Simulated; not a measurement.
# KBrO3, r2SCAN: a self-consistent calculation at fixed positions

Program: an electronic-structure code (development build), plane waves with its own PAW datasets. The cell is strained, with displaced atoms. It was generated, and needn't be a real material.

## Input

Lengths are in Å, energies in eV and positions fractional. Keys for the starting density, mixing and convergence are left out.

```yaml
crystal:
  lattice:
    - [4.464738, 0.070293, -0.055107]
    - [0.381568, 4.407623, -0.116358]
    - [0.261163, 0.17972, 4.377792]
  atoms:
    - { symbol: K, position: [0.966139, 0.001042, 0.968202] }
    - { symbol: Br, position: [0.50721, 0.507728, 0.513831] }
    - { symbol: O, position: [0.575385, 0.589858, 0.134511] }
    - { symbol: O, position: [0.128442, 0.604516, 0.604175] }
    - { symbol: O, position: [0.564523, 0.138988, 0.578274] }
kpoints:
  mp_grid: { grid: [4, 4, 4], shift: [0.0, 0.0, 0.0] }
magnetization:
  spin_polarized: false
scf:
  occupations: { method: fermi_dirac }
  lower_state_search: "off"
hamiltonian:
  pseudopotentials: { kind: paw }
  xc: r2scan
basis:
  ecutwfc: 500
```

## Result

- Free energy: -6036.1732 eV per cell, -1207.2346 eV per atom (its zero depends on the PAW datasets)
- Energy extrapolated to zero smearing: -6036.1732 eV per cell
- Valence electrons: 34
- k-points at the start of the run: 36
- Spin: not polarised

Electrons near each atom are the smooth valence density's integral over a sphere (radii in Å: K 1.40, Br 1.40, O 0.95). The spheres may overlap, only waves up to 11 Å⁻¹ are summed, and the values aren't ionic charges.

| Atom | Electrons |
|---|---|
| K 1 | 7.87 |
| Br 2 | 7.84 |
| O 3 | 5.68 |
| O 4 | 5.68 |
| O 5 | 5.76 |

Long-wave Fourier components of the smooth valence density, as the integral over the cell of the density times exp(-iG·r), in electrons:

| h k l | d, Å | Re | Im |
|---|---|---|---|
| 1 0 0 | 4.438 | -3.63 | 2.30 |
| 0 1 0 | 4.402 | -2.85 | 2.24 |
| 0 0 1 | 4.384 | -3.03 | 3.46 |
| 1 1 0 | 3.297 | 8.79 | 5.96 |
| 1 0 1 | 3.193 | 8.86 | 7.20 |
| 0 1 1 | 3.130 | 7.31 | 5.13 |
| 0 1 -1 | 3.083 | 3.53 | -0.54 |
| 1 0 -1 | 3.049 | 3.41 | -0.40 |
| 1 -1 0 | 2.978 | 3.32 | 0.15 |
| 1 1 1 | 2.694 | -1.90 | -9.17 |
| 1 1 -1 | 2.579 | 12.0 | -6.41 |
| 1 -1 1 | 2.487 | 11.5 | -3.62 |
| 1 -1 -1 | 2.440 | 10.2 | 7.90 |
| 2 0 0 | 2.219 | 8.48 | -7.49 |

This state isn't known to be the ground state.
